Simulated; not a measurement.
# Ge2Mn6C2, PBE: a self-consistent calculation at fixed positions

Program: an electronic-structure code (development build), plane waves with its own PAW datasets. The cell is a slab in vacuum. It was generated, and needn't be a real material.

## Input

Lengths are in Å, energies in eV and positions fractional. Keys for the starting density, mixing and convergence are left out.

```yaml
crystal:
  lattice:
    - [5.538816, 0.0, 0.0]
    - [2.667622, 4.9603, 0.0]
    - [0.0, 0.0, 17.272566]
  atoms:
    - { symbol: Ge, position: [0.03328, 0.003366, 0.169481] }
    - { symbol: Ge, position: [0.717359, 0.670218, 0.039077] }
    - { symbol: Mn, position: [0.996361, 0.455158, 0.166928] }
    - { symbol: Mn, position: [0.249216, 0.192953, 0.024794] }
    - { symbol: Mn, position: [0.747096, 0.211409, 0.045504] }
    - { symbol: Mn, position: [0.457903, 0.51237, 0.173114] }
    - { symbol: C, position: [0.712846, 0.650925, 0.238261] }
    - { symbol: C, position: [0.398705, 0.345716, 0.103625] }
    - { symbol: Mn, position: [0.224899, 0.669371, 0.040726] }
    - { symbol: Mn, position: [0.561145, 0.979035, 0.171744] }
kpoints:
  mp_grid: { grid: [4, 4, 1], shift: [0.0, 0.0, 0.0] }
magnetization:
  spin_polarized: false
scf:
  occupations: { method: fermi_dirac }
  lower_state_search: "off"
hamiltonian:
  pseudopotentials: { kind: paw }
  xc: pbe
basis:
  ecutwfc: 420
```

## Result

- Free energy: -32473.3742 eV per cell, -3247.3374 eV per atom (its zero depends on the PAW datasets)
- Energy extrapolated to zero smearing: -32472.9853 eV per cell
- Valence electrons: 126
- k-points at the start of the run: 10
- Spin: not polarised

Electrons near each atom are the smooth valence density's integral over a sphere (radii in Å: Ge 1.40, Mn 1.40, C 1.06). The spheres may overlap, only waves up to 11 Å⁻¹ are summed, and the values aren't ionic charges.

| Atom | Electrons |
|---|---|
| Ge 1 | 12.84 |
| Ge 2 | 12.81 |
| Mn 3 | 14.71 |
| Mn 4 | 14.31 |
| Mn 5 | 14.51 |
| Mn 6 | 15.13 |
| C 7 | 3.55 |
| C 8 | 4.33 |
| Mn 9 | 14.47 |
| Mn 10 | 14.48 |

Long-wave Fourier components of the smooth valence density, as its integral over the cell times exp(-iG·r), in electrons:

| h k l | d, Å | Re | Im |
|---|---|---|---|
| 0 0 1 | 17.273 | 87.8 | -70.9 |
| 0 0 2 | 8.636 | 16.7 | -76.4 |
| 0 0 3 | 5.758 | -14.9 | -30.2 |
| 0 1 0 | 4.960 | -8.73 | -4.00 |
| 1 0 0 | 4.878 | -3.77 | -0.43 |
| 1 1 0 | 4.794 | -1.27 | -1.23 |
| 0 1 1 | 4.768 | -6.05 | -0.61 |
| 0 1 -1 | 4.768 | -6.15 | -10.2 |
| 1 0 1 | 4.694 | 0.52 | -0.34 |
| 1 0 -1 | 4.694 | -4.60 | -5.45 |
| 1 1 1 | 4.619 | -0.54 | 1.19 |
| 1 1 -1 | 4.619 | 1.28 | 0.10 |
| 0 0 4 | 4.318 | 7.66 | 4.45 |
| 0 1 2 | 4.301 | -5.24 | -0.52 |

This state isn't known to be the ground state.
